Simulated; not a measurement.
# Gd2O2S, HSE06: a self-consistent calculation at fixed positions

Program: an electronic-structure code (development build), plane waves with its own PAW datasets. The cell is strained, with displaced atoms. It was generated, and needn't be a real material.

## Input

Lengths are in Å, energies in eV and positions fractional. Keys for the starting density, mixing and convergence are left out.

```yaml
crystal:
  lattice:
    - [3.820891, 0.007916, -0.003787]
    - [-1.90359, 3.359217, 0.025329]
    - [-0.006551, 0.046813, 6.670264]
  atoms:
    - { symbol: Gd, position: [0.335326, 0.655853, 0.287648], spin: 7.0 }
    - { symbol: Gd, position: [0.658457, 0.320532, 0.714945], spin: -7.0 }
    - { symbol: O, position: [0.345282, 0.670815, 0.636684], spin: 0.0 }
    - { symbol: O, position: [0.656536, 0.321296, 0.356636], spin: 0.0 }
    - { symbol: S, position: [0.013749, 0.999412, 0.995186], spin: 0.0 }
kpoints:
  mp_grid: { grid: [5, 5, 3], shift: [0, 0, 0] }
magnetization:
  spin_polarized: true
scf:
  occupations: { method: fermi_dirac, width: 0.1467 }
hamiltonian:
  pseudopotentials: { kind: paw }
  xc: hse06
basis:
  ecutwfc: 420
```

## Result

- Free energy: -20717.9593 eV per cell, -4143.5919 eV per atom (its zero depends on the PAW datasets)
- Energy extrapolated to zero smearing: -20717.9593 eV per cell
- Valence electrons: 54
- k-points at the start of the run: 38
- Spin: collinear
- Total spin moment of the cell: about 0.0 μB

Electrons near each atom are the smooth valence density's integral over a sphere (radii in Å: Gd 1.40, O 0.95, S 1.32). The spheres may overlap, only waves up to 11 Å⁻¹ are summed, and the values aren't ionic charges. The spin moments are the program's own, from other spheres that don't overlap.

| Atom | Electrons | Spin moment, μB |
|---|---|---|
| Gd 1 | 15.75 | 6.84 |
| Gd 2 | 15.73 | -6.86 |
| O 3 | 5.77 | 0.01 |
| O 4 | 5.77 | -0.02 |
| S 5 | 5.46 | 0.00 |

Long-wave Fourier components of the smooth valence density, as its integral over the cell times exp(-iG·r), in electrons:

| h k l | d, Å | Re | Im |
|---|---|---|---|
| 0 0 1 | 6.670 | -9.13 | 0.06 |
| 0 1 0 | 3.363 | -12.5 | -0.93 |
| 0 0 2 | 3.335 | -18.9 | 0.46 |
| 1 0 0 | 3.328 | -14.3 | -0.48 |
| 1 -1 0 | 3.316 | -12.4 | 0.45 |
| 0 1 1 | 3.020 | 19.2 | 1.25 |
| 0 1 -1 | 2.986 | -3.46 | -1.30 |
| 1 0 1 | 2.984 | -2.79 | -0.18 |
| 1 -1 -1 | 2.980 | -3.73 | -0.08 |
| 1 0 -1 | 2.972 | 19.7 | 0.29 |
| 1 -1 1 | 2.959 | 19.2 | -1.37 |
| 0 1 2 | 2.385 | 9.79 | 0.65 |
| 1 0 2 | 2.362 | 10.1 | -0.19 |
| 1 -1 -2 | 2.362 | 9.10 | -0.33 |

This state isn't known to be the ground state.
